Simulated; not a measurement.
# Sb2Au2F4O4, r2SCAN: a self-consistent calculation at fixed positions

Program: an electronic-structure code (development build), plane waves with its own PAW datasets. The cell is a known structure type with other elements put in, at an estimated volume. It was generated, and needn't be a real material.

## Input

Lengths are in Å, energies in eV and positions fractional. Keys for the starting density, mixing and convergence are left out.

```yaml
crystal:
  lattice:
    - [0.0, 5.120089, 0.0]
    - [6.148081, -2.560044, 0.0]
    - [1.363468, 0.0, -5.510776]
  atoms:
    - { symbol: Sb, position: [0.18497, 0.0, 0.75] }
    - { symbol: Sb, position: [0.81503, 0.0, 0.25] }
    - { symbol: Au, position: [0.5, 0.5, 0.0] }
    - { symbol: Au, position: [0.0, 0.5, 0.5] }
    - { symbol: F, position: [0.7438, 0.3928, 0.8171] }
    - { symbol: F, position: [0.351, 0.6072, 0.6829] }
    - { symbol: F, position: [0.2562, 0.6072, 0.1829] }
    - { symbol: F, position: [0.649, 0.3928, 0.3171] }
    - { symbol: O, position: [0.1858, 0.1958, 0.0325] }
    - { symbol: O, position: [0.99, 0.8042, 0.4675] }
    - { symbol: O, position: [0.8142, 0.8042, 0.9675] }
    - { symbol: O, position: [0.01, 0.1958, 0.5325] }
kpoints:
  mp_grid: { grid: [4, 3, 3], shift: [0.5, 0.5, 0.0] }
magnetization:
  spin_polarized: false
scf:
  occupations: { method: gaussian, width: 0.1158 }
  lower_state_search: "off"
hamiltonian:
  pseudopotentials: { kind: paw }
  xc: r2scan
basis:
  ecutwfc: 500
```

## Result

- Free energy: -44828.3020 eV per cell, -3735.6918 eV per atom (its zero depends on the PAW datasets)
- Energy extrapolated to zero smearing: -44828.2885 eV per cell
- Valence electrons: 120
- k-points at the start of the run: 18
- Spin: not polarised

Electrons near each atom are the smooth valence density's integral over a sphere (radii in Å: Sb 1.40, Au 1.40, F 0.96, O 0.95). The spheres may overlap, only waves up to 11 Å⁻¹ are summed, and the values aren't ionic charges.

| Atom | Electrons |
|---|---|
| Sb 1 | 13.02 |
| Sb 2 | 13.02 |
| Au 3 | 18.19 |
| Au 4 | 18.19 |
| F 5 | 6.75 |
| F 6 | 6.75 |
| F 7 | 6.75 |
| F 8 | 6.75 |
| O 9 | 5.72 |
| O 10 | 5.72 |
| O 11 | 5.72 |
| O 12 | 5.72 |

Long-wave Fourier components of the smooth valence density, as its integral over the cell times exp(-iG·r), in electrons:

| h k l | d, Å | Re | Im |
|---|---|---|---|
| 0 1 0 | 5.968 | -20.8 | 0.00 |
| 1 0 0 | 4.705 | 15.9 | 0.00 |
| 1 -1 0 | 4.705 | 15.9 | 0.00 |
| 1 0 1 | 3.759 | -15.5 | 0.00 |
| 1 -1 -1 | 3.759 | 15.5 | 0.00 |
| 1 0 -1 | 3.422 | -42.4 | 0.00 |
| 1 -1 1 | 3.422 | 42.4 | 0.00 |
| 1 1 0 | 3.142 | 20.8 | 0.00 |
| 1 -2 0 | 3.142 | 20.8 | 0.00 |
| 0 2 0 | 2.984 | 31.6 | 0.00 |
| 1 1 1 | 2.984 | 34.3 | 0.00 |
| 1 -2 -1 | 2.984 | -34.3 | 0.00 |
| 0 1 2 | 2.767 | -18.6 | 0.00 |
| 0 0 2 | 2.755 | 6.63 | 0.00 |

This state isn't known to be the ground state.
